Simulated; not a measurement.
# Ni4Li2Sn2, r2SCAN: a self-consistent calculation at fixed positions

Program: an electronic-structure code (development build), plane waves with its own PAW datasets. The cell is strained, with displaced atoms. It was generated, and needn't be a real material.

## Input

Lengths are in Å, energies in eV and positions fractional. Keys for the starting density, mixing and convergence are left out.

```yaml
crystal:
  lattice:
    - [-3.035682, -0.004821, 3.039543]
    - [2.994302, 0.043524, 2.998162]
    - [0.048345, 6.070928, 0.038703]
  atoms:
    - { symbol: Ni, position: [0.977667, 0.498399, 0.242542] }
    - { symbol: Ni, position: [0.526772, 0.018908, 0.752672] }
    - { symbol: Ni, position: [0.010784, 0.532609, 0.761466] }
    - { symbol: Ni, position: [0.470748, 0.970206, 0.237954] }
    - { symbol: Li, position: [0.999524, 0.012057, 0.504414] }
    - { symbol: Li, position: [0.485959, 0.462344, 0.987935] }
    - { symbol: Sn, position: [0.993587, 0.024299, 0.011453] }
    - { symbol: Sn, position: [0.509832, 0.529511, 0.497051] }
kpoints:
  mp_grid: { grid: [4, 4, 3], shift: [0.0, 0.0, 0.0] }
magnetization:
  spin_polarized: false
scf:
  occupations: { method: fermi_dirac }
  lower_state_search: "off"
hamiltonian:
  pseudopotentials: { kind: paw }
  xc: r2scan
basis:
  ecutwfc: 500
```

## Result

- Free energy: -35870.0399 eV per cell, -4483.7550 eV per atom (its zero depends on the PAW datasets)
- Energy extrapolated to zero smearing: -35869.9699 eV per cell
- Valence electrons: 106
- k-points at the start of the run: 26
- Spin: not polarised

Electrons near each atom are the smooth valence density's integral over a sphere (radii in Å: Ni 1.38, Li 1.40, Sn 1.40). The spheres may overlap, only waves up to 11 Å⁻¹ are summed, and the values aren't ionic charges.

| Atom | Electrons |
|---|---|
| Ni 1 | 17.67 |
| Ni 2 | 17.61 |
| Ni 3 | 17.60 |
| Ni 4 | 17.70 |
| Li 5 | 3.05 |
| Li 6 | 3.16 |
| Sn 7 | 12.61 |
| Sn 8 | 12.51 |

Long-wave Fourier components of the smooth valence density, as its integral over the cell times exp(-iG·r), in electrons:

| h k l | d, Å | Re | Im |
|---|---|---|---|
| 0 0 1 | 6.070 | 3.51 | -0.80 |
| 1 0 0 | 4.296 | 0.31 | 1.76 |
| 0 1 0 | 4.237 | 0.05 | 3.69 |
| 1 0 -1 | 3.510 | 16.7 | 0.06 |
| 0 1 1 | 3.508 | 15.0 | -3.11 |
| 1 0 1 | 3.503 | 12.6 | -1.11 |
| 0 1 -1 | 3.441 | 12.2 | -2.95 |
| 0 0 2 | 3.035 | -34.4 | -1.62 |
| 1 1 0 | 3.018 | -32.8 | -1.94 |
| 1 -1 0 | 3.014 | -34.6 | -0.47 |
| 1 -1 -1 | 2.717 | -2.46 | 0.37 |
| 1 1 1 | 2.717 | -16.6 | 1.03 |
| 1 1 -1 | 2.689 | 11.4 | 2.06 |
| 1 -1 1 | 2.683 | -3.20 | -0.55 |

This state isn't known to be the ground state.
